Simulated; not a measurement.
# K2Au2S2, a composed functional: a self-consistent calculation at fixed positions

Program: an electronic-structure code (development build), plane waves with its own PAW datasets. The cell is strained, with displaced atoms. It was generated, and needn't be a real material.

## Input

Lengths are in Å, energies in eV and positions fractional. Keys for the starting density, mixing and convergence are left out.

```yaml
crystal:
  lattice:
    - [3.13997, 3.965342, -0.001711]
    - [3.188719, -4.00449, -0.030579]
    - [0.033397, -0.023976, -6.754527]
  atoms:
    - { symbol: K, position: [0.369196, 0.652539, 0.756671] }
    - { symbol: K, position: [0.653425, 0.389657, 0.263148] }
    - { symbol: Au, position: [0.998267, 0.992369, 0.010886] }
    - { symbol: Au, position: [0.975943, 0.979206, 0.491405] }
    - { symbol: S, position: [0.79065, 0.223166, 0.747639] }
    - { symbol: S, position: [0.221788, 0.778701, 0.235194] }
kpoints:
  mp_grid: { grid: [4, 4, 3], shift: [0.5, 0.5, 0.0] }
magnetization:
  spin_polarized: false
scf:
  occupations: { method: fermi_dirac }
  lower_state_search: "off"
hamiltonian:
  pseudopotentials: { kind: paw }
  xc: { exchange: { b88: 0.28, slater: 0.72 }, correlation: lyp }
basis:
  ecutwfc: 420
```

## Result

- Free energy: -30481.8826 eV per cell, -5080.3138 eV per atom (its zero depends on the PAW datasets)
- Energy extrapolated to zero smearing: -30481.8826 eV per cell
- Valence electrons: 68
- k-points at the start of the run: 24
- Spin: not polarised

Electrons near each atom are the smooth valence density's integral over a sphere (radii in Å: K 1.40, Au 1.40, S 1.32). The spheres may overlap, only waves up to 11 Å⁻¹ are summed, and the values aren't ionic charges.

| Atom | Electrons |
|---|---|
| K 1 | 7.82 |
| K 2 | 7.83 |
| Au 3 | 17.85 |
| Au 4 | 17.77 |
| S 5 | 5.22 |
| S 6 | 5.31 |

Long-wave Fourier components of the smooth valence density, as the integral over the cell of the density times exp(-iG·r), in electrons:

| h k l | d, Å | Re | Im |
|---|---|---|---|
| 0 0 1 | 6.754 | 0.07 | -2.04 |
| 0 1 0 | 4.986 | 23.7 | 4.04 |
| 1 0 0 | 4.926 | 24.5 | 3.08 |
| 0 1 1 | 4.035 | -1.03 | -0.82 |
| 0 1 -1 | 3.988 | 1.83 | 0.36 |
| 1 0 1 | 3.987 | 2.70 | -5.16 |
| 1 -1 0 | 3.985 | 19.5 | -0.11 |
| 1 0 -1 | 3.974 | -2.10 | -0.88 |
| 1 -1 -1 | 3.443 | 13.2 | 2.03 |
| 1 -1 1 | 3.421 | -13.6 | -2.38 |
| 0 0 2 | 3.377 | 8.16 | 0.33 |
| 1 1 0 | 3.164 | 39.4 | 1.77 |
| 1 1 1 | 2.876 | 0.18 | -3.57 |
| 1 1 -1 | 2.854 | 0.61 | -1.14 |

This state isn't known to be the ground state.
